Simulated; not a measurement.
# Ba2Cr2P2F2, r2SCAN +U: a self-consistent calculation at fixed positions

Program: an electronic-structure code (development build), plane waves with its own PAW datasets. The cell is a known structure type with other elements put in, at an estimated volume. It was generated, and needn't be a real material.

## Input

Lengths are in Å, energies in eV and positions fractional. Keys for the starting density, mixing and convergence are left out.

```yaml
crystal:
  lattice:
    - [4.14846372, 0.0, 0.0]
    - [0.0, 4.14846372, 0.0]
    - [0.0, 0.0, 9.4395066]
  atoms:
    - { symbol: Ba, position: [0.25, 0.25, 0.33177] }
    - { symbol: Ba, position: [0.75, 0.75, 0.66823] }
    - { symbol: Cr, position: [0.25, 0.75, 0.0], spin: 3.0 }
    - { symbol: Cr, position: [0.75, 0.25, 0.0], spin: 3.0 }
    - { symbol: P, position: [0.75, 0.75, 0.1491] }
    - { symbol: P, position: [0.25, 0.25, 0.8509] }
    - { symbol: F, position: [0.25, 0.75, 0.5] }
    - { symbol: F, position: [0.75, 0.25, 0.5] }
kpoints:
  mp_grid: { grid: [4, 4, 2], shift: [0.0, 0.0, 0.5] }
magnetization:
  spin_polarized: true
scf:
  occupations: { method: methfessel_paxton, width: 0.0121 }
hamiltonian:
  pseudopotentials: { kind: paw }
  xc: r2scan
  hubbard:
    projectors: all-electron-ortho-atomic
    sites: [{ species: Cr, l: d, u_eff: 4.94 }]
basis:
  ecutwfc: 500
```

## Result

- Free energy: -21838.9962 eV per cell, -2729.8745 eV per atom (its zero depends on the PAW datasets)
- Energy extrapolated to zero smearing: -21838.9962 eV per cell
- Valence electrons: 72
- k-points at the start of the run: 16 (the crystal's symmetry wasn't imposed)
- Spin: collinear
- Total spin moment of the cell: about 8.0 μB

Electrons near each atom are the smooth valence density's integral over a sphere (radii in Å: Ba 1.40, Cr 1.40, P 1.39, F 0.96). The spheres may overlap, only waves up to 11 Å⁻¹ are summed, and the values aren't ionic charges. The spin moments are the program's own, from other spheres that don't overlap.

| Atom | Electrons | Spin moment, μB |
|---|---|---|
| Ba 1 | 7.38 | 0.01 |
| Ba 2 | 7.38 | 0.01 |
| Cr 3 | 13.28 | 3.79 |
| Cr 4 | 13.28 | 3.79 |
| P 5 | 4.64 | -0.35 |
| P 6 | 4.64 | -0.35 |
| F 7 | 6.75 | 0.00 |
| F 8 | 6.75 | 0.00 |

Long-wave Fourier components of the smooth valence density, as its integral over the cell times exp(-iG·r), in electrons:

| h k l | d, Å | Re | Im |
|---|---|---|---|
| 0 0 1 | 9.440 | 9.75 | 0.00 |
| 0 0 2 | 4.720 | 27.8 | 0.00 |
| 0 1 1 | 3.798 | -4.07 | 0.00 |
| 0 1 -1 | 3.798 | 4.07 | 0.00 |
| 1 0 1 | 3.798 | -4.07 | 0.00 |
| 1 0 -1 | 3.798 | 4.07 | 0.00 |
| 0 0 3 | 3.147 | 11.6 | 0.00 |
| 0 1 2 | 3.116 | 10.1 | 0.00 |
| 0 1 -2 | 3.116 | -10.1 | 0.00 |
| 1 0 2 | 3.116 | 10.1 | 0.00 |
| 1 0 -2 | 3.116 | -10.1 | 0.00 |
| 1 1 0 | 2.933 | 19.5 | 0.00 |
| 1 -1 0 | 2.933 | -19.5 | 0.00 |
| 1 1 1 | 2.801 | 8.52 | 0.00 |

This state isn't known to be the ground state.
